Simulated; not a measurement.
# La2Sb2In3Se2, a composed functional: a self-consistent calculation at fixed positions

Program: an electronic-structure code (development build), plane waves with its own PAW datasets. The cell is a known structure type with other elements put in, then strained and with its atoms displaced. It was generated, and needn't be a real material.

## Input

Lengths are in Å, energies in eV and positions fractional. Keys for the starting density, mixing and convergence are left out.

```yaml
crystal:
  lattice:
    - [-0.092498, 4.707677, 0.010212]
    - [4.921948, -0.092498, 0.091812]
    - [2.20689, 2.284473, -10.226225]
  atoms:
    - { symbol: La, position: [0.660726, 0.703531, 0.641664] }
    - { symbol: La, position: [0.337912, 0.343861, 0.365221] }
    - { symbol: Sb, position: [0.019679, 0.498246, 0.99073] }
    - { symbol: Sb, position: [0.462787, 0.031539, 0.979276] }
    - { symbol: In, position: [0.224633, 0.782956, 0.469951] }
    - { symbol: In, position: [0.779186, 0.240477, 0.489872] }
    - { symbol: In, position: [0.490322, 0.49577, 0.014918] }
    - { symbol: Se, position: [0.122572, 0.132348, 0.778488] }
    - { symbol: Se, position: [0.864278, 0.890016, 0.208682] }
kpoints:
  mp_grid: { grid: [4, 4, 2], shift: [0.0, 0.0, 0.5] }
magnetization:
  spin_polarized: false
scf:
  occupations: { method: fermi_dirac, width: 0.0238 }
  lower_state_search: "off"
hamiltonian:
  pseudopotentials: { kind: paw }
  xc:
    exchange: { pbe: { weight: 1.0, kappa: 0.686, mu: 0.1886 } }
    correlation: pbe
basis:
  ecutwfc: 420
```

## Result

- Free energy: -52949.6564 eV per cell, -5883.2952 eV per atom (its zero depends on the PAW datasets)
- Energy extrapolated to zero smearing: -52949.6491 eV per cell
- Valence electrons: 123
- k-points at the start of the run: 16
- Spin: not polarised

Electrons near each atom are the smooth valence density's integral over a sphere (radii in Å: La 1.40, Sb 1.40, In 1.40, Se 1.40). The spheres may overlap, only waves up to 11 Å⁻¹ are summed, and the values aren't ionic charges.

| Atom | Electrons |
|---|---|
| La 1 | 8.32 |
| La 2 | 8.55 |
| Sb 3 | 13.39 |
| Sb 4 | 13.25 |
| In 5 | 11.84 |
| In 6 | 11.87 |
| In 7 | 12.30 |
| Se 8 | 14.78 |
| Se 9 | 14.75 |

Long-wave Fourier components of the smooth valence density, as its integral over the cell times exp(-iG·r), in electrons:

| h k l | d, Å | Re | Im |
|---|---|---|---|
| 0 0 1 | 10.271 | 9.91 | -1.08 |
| 0 0 2 | 5.136 | 27.1 | 5.91 |
| 0 1 0 | 4.824 | 5.96 | -3.47 |
| 0 1 1 | 4.740 | 5.25 | -0.64 |
| 1 0 0 | 4.592 | 4.94 | -4.08 |
| 1 0 1 | 4.581 | 4.91 | -3.10 |
| 0 1 -1 | 4.069 | -15.1 | -3.38 |
| 0 1 2 | 3.922 | -7.10 | -1.48 |
| 1 0 -1 | 3.888 | -13.8 | -3.85 |
| 1 0 2 | 3.868 | 0.04 | -4.08 |
| 1 -1 0 | 3.467 | 6.87 | 0.65 |
| 0 0 3 | 3.424 | 5.33 | -5.27 |
| 1 1 1 | 3.336 | 4.58 | -3.04 |
| 1 -1 1 | 3.308 | 4.90 | -1.97 |

This state isn't known to be the ground state.
